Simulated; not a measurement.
# La2O2Te, a composed functional: a self-consistent calculation at fixed positions

Program: an electronic-structure code (development build), plane waves with its own PAW datasets. The cell matches entry 1534209 of the Crystallography Open Database, at 0.971 times its volume per atom.

## Input

Lengths are in Å, energies in eV and positions fractional. Keys for the starting density, mixing and convergence are left out.

```yaml
crystal:
  lattice:
    - [0.0, 4.072928, 0.0]
    - [4.072928, 0.0, 0.0]
    - [2.036464, 2.036464, -6.476283]
  atoms:
    - { symbol: La, position: [0.346, 0.346, 0.308] }
    - { symbol: La, position: [0.654, 0.654, 0.692] }
    - { symbol: O, position: [0.75, 0.25, 0.5] }
    - { symbol: O, position: [0.25, 0.75, 0.5] }
    - { symbol: Te, position: [0.0, 0.0, 0.0] }
kpoints:
  mp_grid: { grid: [3, 3, 2], shift: [0, 0, 0] }
magnetization:
  spin_polarized: false
scf:
  occupations: { method: fermi_dirac }
hamiltonian:
  pseudopotentials: { kind: paw }
  xc: { preset: r2scan0, exx: 0.193 }
basis:
  ecutwfc: 500
```

## Result

The hybrid ran on the mesh above. Its free energy and density were then corrected to a 5×5×3 mesh, by adding the change that an r2SCAN run showed between the two meshes.

- Free energy: -20671.9938 eV per cell, -4134.3988 eV per atom (its zero depends on the PAW datasets)
- Valence electrons: 50
- k-points at the start of the run: 8
- Spin: not polarised

Electrons near each atom are the smooth valence density's integral over a sphere (radii in Å: La 1.40, O 0.95, Te 1.40). The spheres may overlap, only waves up to 11 Å⁻¹ are summed, and the values aren't ionic charges.

| Atom | Electrons |
|---|---|
| La 1 | 8.20 |
| La 2 | 8.20 |
| O 3 | 5.76 |
| O 4 | 5.76 |
| Te 5 | 14.27 |

Long-wave Fourier components of the smooth valence density, as its integral over the cell times exp(-iG·r), in electrons:

| h k l | d, Å | Re | Im |
|---|---|---|---|
| 0 0 1 | 6.476 | -3.48 | 0.00 |
| 0 1 0 | 3.885 | 5.07 | 0.00 |
| 0 1 1 | 3.885 | 5.07 | 0.00 |
| 1 0 0 | 3.885 | 5.07 | 0.00 |
| 1 0 1 | 3.885 | 5.07 | 0.00 |
| 0 0 2 | 3.238 | 13.0 | 0.00 |
| 0 1 2 | 2.963 | 17.0 | 0.00 |
| 0 1 -1 | 2.963 | 17.0 | 0.00 |
| 1 0 2 | 2.963 | 17.0 | 0.00 |
| 1 0 -1 | 2.963 | 17.0 | 0.00 |
| 1 1 1 | 2.880 | 7.52 | 0.00 |
| 1 -1 0 | 2.880 | 7.52 | 0.00 |
| 1 1 0 | 2.631 | 14.4 | 0.00 |
| 1 1 2 | 2.631 | 14.4 | 0.00 |

This state isn't known to be the ground state.
